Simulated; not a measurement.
# Ru2HoSi2, PBE: a self-consistent calculation at fixed positions

Program: an electronic-structure code (development build), plane waves with its own PAW datasets. The cell is strained, with displaced atoms. It was generated, and needn't be a real material.

## Input

Lengths are in Å, energies in eV and positions fractional. Keys for the starting density, mixing and convergence are left out.

```yaml
crystal:
  lattice:
    - [-0.008784, 4.121108, 0.001039]
    - [4.127719, -0.008784, 0.008648]
    - [2.049501, 2.054965, -4.721752]
  atoms:
    - { symbol: Ru, position: [0.727868, 0.252274, 0.516009] }
    - { symbol: Ru, position: [0.284152, 0.78511, 0.490738] }
    - { symbol: Ho, position: [0.986228, 0.991749, 0.986476] }
    - { symbol: Si, position: [0.424859, 0.384745, 0.240611] }
    - { symbol: Si, position: [0.622587, 0.55496, 0.78482] }
kpoints:
  mp_grid: { grid: [5, 5, 4], shift: [0.0, 0.5, 0.5] }
magnetization:
  spin_polarized: false
scf:
  occupations: { method: fermi_dirac }
  lower_state_search: "off"
hamiltonian:
  pseudopotentials: { kind: paw }
  xc: pbe
basis:
  ecutwfc: 420
```

## Result

- Free energy: -24348.6531 eV per cell, -4869.7306 eV per atom (its zero depends on the PAW datasets)
- Energy extrapolated to zero smearing: -24348.2842 eV per cell
- Valence electrons: 61
- k-points at the start of the run: 50
- Spin: not polarised

Electrons near each atom are the smooth valence density's integral over a sphere (radii in Å: Ru 1.40, Ho 1.40, Si 1.40). The spheres may overlap, only waves up to 11 Å⁻¹ are summed, and the values aren't ionic charges.

| Atom | Electrons |
|---|---|
| Ru 1 | 15.51 |
| Ru 2 | 15.40 |
| Ho 3 | 19.02 |
| Si 4 | 4.23 |
| Si 5 | 4.10 |

Long-wave Fourier components of the smooth valence density, as its integral over the cell times exp(-iG·r), in electrons:

| h k l | d, Å | Re | Im |
|---|---|---|---|
| 0 0 1 | 4.727 | -8.07 | 1.95 |
| 0 1 0 | 3.789 | 14.8 | -0.08 |
| 1 0 0 | 3.778 | 8.46 | 1.97 |
| 1 0 1 | 3.777 | 15.1 | 3.12 |
| 0 1 1 | 3.777 | 12.6 | 1.96 |
| 1 -1 0 | 2.923 | -3.55 | -1.81 |
| 1 1 1 | 2.910 | -3.24 | 6.15 |
| 0 1 -1 | 2.510 | 9.32 | 0.04 |
| 1 0 -1 | 2.504 | 16.4 | -0.10 |
| 1 0 2 | 2.502 | 11.8 | 2.80 |
| 0 1 2 | 2.500 | 11.4 | 2.78 |
| 1 -1 1 | 2.489 | 27.6 | 2.26 |
| 1 -1 -1 | 2.483 | 27.3 | 1.04 |
| 1 1 0 | 2.482 | 27.0 | -0.72 |

This state isn't known to be the ground state.
